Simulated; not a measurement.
# Cl2O5Sr3Co2Zn3Ti, r2SCAN: a self-consistent calculation at fixed positions

Program: an electronic-structure code (development build), plane waves with its own PAW datasets. The cell is a stack of two films. It was generated, and needn't be a real material.

## Input

Lengths are in Å, energies in eV and positions fractional. Keys for the starting density, mixing and convergence are left out.

```yaml
crystal:
  lattice:
    - [3.715854, 0.001275, 0.064128]
    - [0.001275, 3.998876, 0.011718]
    - [0.26661, 0.048717, 15.833856]
  atoms:
    - { symbol: Cl, position: [0.837841, 0.358093, 0.245125] }
    - { symbol: Cl, position: [0.336709, 0.879933, 0.375512] }
    - { symbol: O, position: [0.314023, 0.856855, 0.675598] }
    - { symbol: Sr, position: [0.827082, 0.354952, 0.668355] }
    - { symbol: Sr, position: [0.78975, 0.363493, 0.444378] }
    - { symbol: Sr, position: [0.327989, 0.878084, 0.170815] }
    - { symbol: Co, position: [0.810008, 0.377987, 0.054792] }
    - { symbol: Co, position: [0.302391, 0.883426, 0.569527] }
    - { symbol: O, position: [0.840967, 0.87284, 0.546885] }
    - { symbol: O, position: [0.325605, 0.376598, 0.542538] }
    - { symbol: O, position: [0.311792, 0.354762, 0.073157] }
    - { symbol: O, position: [0.843651, 0.848495, 0.072937] }
    - { symbol: Zn, position: [0.48335, 0.289339, 0.932009] }
    - { symbol: Zn, position: [0.967922, 0.786413, 0.930106] }
    - { symbol: Zn, position: [0.985619, 0.269275, 0.813489] }
    - { symbol: Ti, position: [0.458834, 0.778792, 0.810159] }
kpoints:
  mp_grid: { grid: [5, 5, 2], shift: [0.0, 0.0, 0.0] }
magnetization:
  spin_polarized: false
scf:
  occupations: { method: fermi_dirac }
  lower_state_search: "off"
hamiltonian:
  pseudopotentials: { kind: paw }
  xc: r2scan
basis:
  ecutwfc: 500
```

## Result

- Free energy: -38430.3028 eV per cell, -2401.8939 eV per atom (its zero depends on the PAW datasets)
- Energy extrapolated to zero smearing: -38430.1703 eV per cell
- Valence electrons: 156
- k-points at the start of the run: 26
- Spin: not polarised

Electrons near each atom are the smooth valence density's integral over a sphere (radii in Å: Cl 1.28, O 0.95, Sr 1.40, Co 1.39, Zn 1.40, Ti 1.40). The spheres may overlap, only waves up to 11 Å⁻¹ are summed, and the values aren't ionic charges.

| Atom | Electrons |
|---|---|
| Cl 1 | 6.31 |
| Cl 2 | 6.31 |
| O 3 | 5.76 |
| Sr 4 | 8.21 |
| Sr 5 | 8.16 |
| Sr 6 | 8.14 |
| Co 7 | 17.27 |
| Co 8 | 17.94 |
| O 9 | 5.76 |
| O 10 | 5.70 |
| O 11 | 5.71 |
| O 12 | 5.67 |
| Zn 13 | 11.44 |
| Zn 14 | 11.34 |
| Zn 15 | 11.66 |
| Ti 16 | 10.83 |

Long-wave Fourier components of the smooth valence density, as its integral over the cell times exp(-iG·r), in electrons:

| h k l | d, Å | Re | Im |
|---|---|---|---|
| 0 0 1 | 15.827 | 13.7 | 21.4 |
| 0 0 2 | 7.913 | 26.1 | -13.0 |
| 0 0 3 | 5.276 | -9.47 | 5.81 |
| 0 1 0 | 3.999 | 0.56 | -2.81 |
| 0 0 4 | 3.957 | -6.76 | -23.8 |
| 0 1 1 | 3.882 | -20.3 | -7.58 |
| 0 1 -1 | 3.872 | -10.0 | -19.3 |
| 1 0 0 | 3.714 | 2.53 | -0.24 |
| 1 0 1 | 3.644 | 16.6 | 17.6 |
| 1 0 -1 | 3.589 | -0.38 | 19.2 |
| 0 1 2 | 3.578 | 0.06 | -6.26 |
| 0 1 -2 | 3.560 | -8.34 | 0.41 |
| 1 0 2 | 3.407 | -4.18 | 6.05 |
| 1 0 -2 | 3.319 | 5.78 | 5.12 |

This state isn't known to be the ground state.
